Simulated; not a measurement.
# Nb3CsO10Sr2, r2SCAN: a self-consistent calculation at fixed positions

Program: an electronic-structure code (development build), plane waves with its own PAW datasets. The cell is strained, with displaced atoms. It was generated, and needn't be a real material.

## Input

Lengths are in Å, energies in eV and positions fractional. Keys for the starting density, mixing and convergence are left out.

```yaml
crystal:
  lattice:
    - [3.71826433, -0.01287997, -0.03985052]
    - [-0.01287997, 3.96887495, -0.01319239]
    - [-0.15719115, -0.05203764, 14.50565044]
  atoms:
    - { symbol: Nb, position: [0.00851686, 0.98824382, 0.28453131] }
    - { symbol: Nb, position: [0.95730069, 0.01960703, 0.71580525] }
    - { symbol: Cs, position: [0.48437929, 0.49294454, 0.49817802] }
    - { symbol: Nb, position: [0.98846248, 0.00371659, 0.99798424] }
    - { symbol: O, position: [0.98624414, 0.00737093, 0.12412434] }
    - { symbol: O, position: [0.97398883, 0.99517418, 0.86794951] }
    - { symbol: O, position: [0.98320566, 0.49887993, 0.99965758] }
    - { symbol: O, position: [0.47942052, 0.00824391, 0.00159536] }
    - { symbol: Sr, position: [0.471786, 0.5162494, 0.14229595] }
    - { symbol: Sr, position: [0.5065544, 0.48268102, 0.85064307] }
    - { symbol: O, position: [0.98181032, 0.04424465, 0.39058934] }
    - { symbol: O, position: [0.99225509, 0.00348502, 0.61558443] }
    - { symbol: O, position: [0.99803319, 0.49706615, 0.25855434] }
    - { symbol: O, position: [0.5106777, 0.01972388, 0.25228005] }
    - { symbol: O, position: [0.01301492, 0.47644888, 0.74013173] }
    - { symbol: O, position: [0.52269953, 0.01383988, 0.74874042] }
kpoints:
  mp_grid: { grid: [5, 5, 2], shift: [0.0, 0.5, 0.5] }
magnetization:
  spin_polarized: false
scf:
  occupations: { method: fermi_dirac, width: 0.0204 }
  lower_state_search: "off"
hamiltonian:
  pseudopotentials: { kind: paw }
  xc: r2scan
basis:
  ecutwfc: 500
```

## Result

- Free energy: -32188.3182 eV per cell, -2011.7699 eV per atom (its zero depends on the PAW datasets)
- Energy extrapolated to zero smearing: -32188.3182 eV per cell
- Valence electrons: 128
- k-points at the start of the run: 25
- Spin: not polarised

Electrons near each atom are the smooth valence density's integral over a sphere (radii in Å: Nb 1.40, Cs 1.40, O 0.95, Sr 1.40). The spheres may overlap, only waves up to 11 Å⁻¹ are summed, and the values aren't ionic charges.

| Atom | Electrons |
|---|---|
| Nb 1 | 13.30 |
| Nb 2 | 14.45 |
| Cs 3 | 6.70 |
| Nb 4 | 12.97 |
| O 5 | 5.88 |
| O 6 | 5.87 |
| O 7 | 5.85 |
| O 8 | 5.99 |
| Sr 9 | 8.13 |
| Sr 10 | 8.18 |
| O 11 | 6.10 |
| O 12 | 6.33 |
| O 13 | 5.83 |
| O 14 | 5.91 |
| O 15 | 5.88 |
| O 16 | 6.04 |

Long-wave Fourier components of the smooth valence density, as the integral over the cell of the density times exp(-iG·r), in electrons:

| h k l | d, Å | Re | Im |
|---|---|---|---|
| 0 0 1 | 14.503 | 20.7 | 0.68 |
| 0 0 2 | 7.251 | -16.6 | 0.10 |
| 0 0 3 | 4.834 | 13.2 | -1.84 |
| 0 1 0 | 3.969 | 29.2 | -4.79 |
| 0 1 -1 | 3.835 | -0.10 | 0.48 |
| 0 1 1 | 3.821 | 3.86 | 1.46 |
| 1 0 0 | 3.718 | 28.6 | 3.81 |
| 0 0 4 | 3.626 | 22.9 | -0.70 |
| 1 0 -1 | 3.620 | 4.13 | 0.13 |
| 1 0 1 | 3.583 | -2.83 | 0.39 |
| 0 1 -2 | 3.492 | -7.46 | 1.34 |
| 0 1 2 | 3.471 | -4.87 | 1.35 |
| 1 0 -2 | 3.337 | -4.65 | -1.95 |
| 1 0 2 | 3.280 | -6.33 | -1.76 |

This state isn't known to be the ground state.
